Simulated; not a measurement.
# F6Sc2, r2SCAN: a self-consistent calculation at fixed positions

Program: an electronic-structure code (development build), plane waves with its own PAW datasets. The cell is a known structure type with other elements put in, at an estimated volume. It was generated, and needn't be a real material.

## Input

Lengths are in Å, energies in eV and positions fractional. Keys for the starting density, mixing and convergence are left out.

```yaml
crystal:
  lattice:
    - [5.646573, 0.0, 0.0]
    - [-2.823287, 4.890077, 0.0]
    - [-2.823287, 1.630022, 4.725433]
  atoms:
    - { symbol: F, position: [0.8103, 0.75, 0.75] }
    - { symbol: F, position: [0.25, 0.3103, 0.75] }
    - { symbol: F, position: [0.6897, 0.1897, 0.75] }
    - { symbol: F, position: [0.1897, 0.25, 0.25] }
    - { symbol: F, position: [0.75, 0.6897, 0.25] }
    - { symbol: F, position: [0.3103, 0.8103, 0.25] }
    - { symbol: Sc, position: [0.0, 0.0, 0.0] }
    - { symbol: Sc, position: [0.5, 0.5, 0.5] }
kpoints:
  mp_grid: { grid: [4, 4, 4], shift: [0.0, 0.0, 0.5] }
magnetization:
  spin_polarized: false
scf:
  occupations: { method: fermi_dirac, width: 0.0485 }
  lower_state_search: "off"
hamiltonian:
  pseudopotentials: { kind: paw }
  xc: r2scan
basis:
  ecutwfc: 500
```

## Result

- Free energy: -9156.3496 eV per cell, -1144.5437 eV per atom (its zero depends on the PAW datasets)
- Energy extrapolated to zero smearing: -9156.3496 eV per cell
- Valence electrons: 64
- k-points at the start of the run: 10
- Spin: not polarised

Electrons near each atom are the smooth valence density's integral over a sphere (radii in Å: F 0.96, Sc 1.40). The spheres may overlap, only waves up to 11 Å⁻¹ are summed, and the values aren't ionic charges.

| Atom | Electrons |
|---|---|
| F 1 | 6.77 |
| F 2 | 6.77 |
| F 3 | 6.77 |
| F 4 | 6.77 |
| F 5 | 6.77 |
| F 6 | 6.77 |
| Sc 7 | 9.90 |
| Sc 8 | 9.90 |

Long-wave Fourier components of the smooth valence density, as its integral over the cell times exp(-iG·r), in electrons:

| h k l | d, Å | Re | Im |
|---|---|---|---|
| 1 0 -1 | 4.025 | 25.6 | 0.00 |
| 1 -1 0 | 4.025 | 25.6 | 0.00 |
| 0 1 1 | 4.025 | 25.6 | 0.00 |
| 0 1 -1 | 2.870 | 2.65 | 0.00 |
| 1 0 1 | 2.870 | 2.65 | 0.00 |
| 1 -1 -2 | 2.870 | 2.65 | 0.00 |
| 1 1 0 | 2.823 | -0.32 | 0.00 |
| 1 -2 -1 | 2.823 | -0.32 | 0.00 |
| 2 -1 -1 | 2.823 | -0.32 | 0.00 |
| 1 -2 0 | 2.424 | -13.7 | 0.00 |
| 1 -2 -2 | 2.424 | 13.7 | 0.00 |
| 1 1 1 | 2.424 | -13.7 | 0.00 |
| 1 1 -1 | 2.424 | 13.7 | 0.00 |
| 2 -1 0 | 2.424 | 13.7 | 0.00 |

This state isn't known to be the ground state.
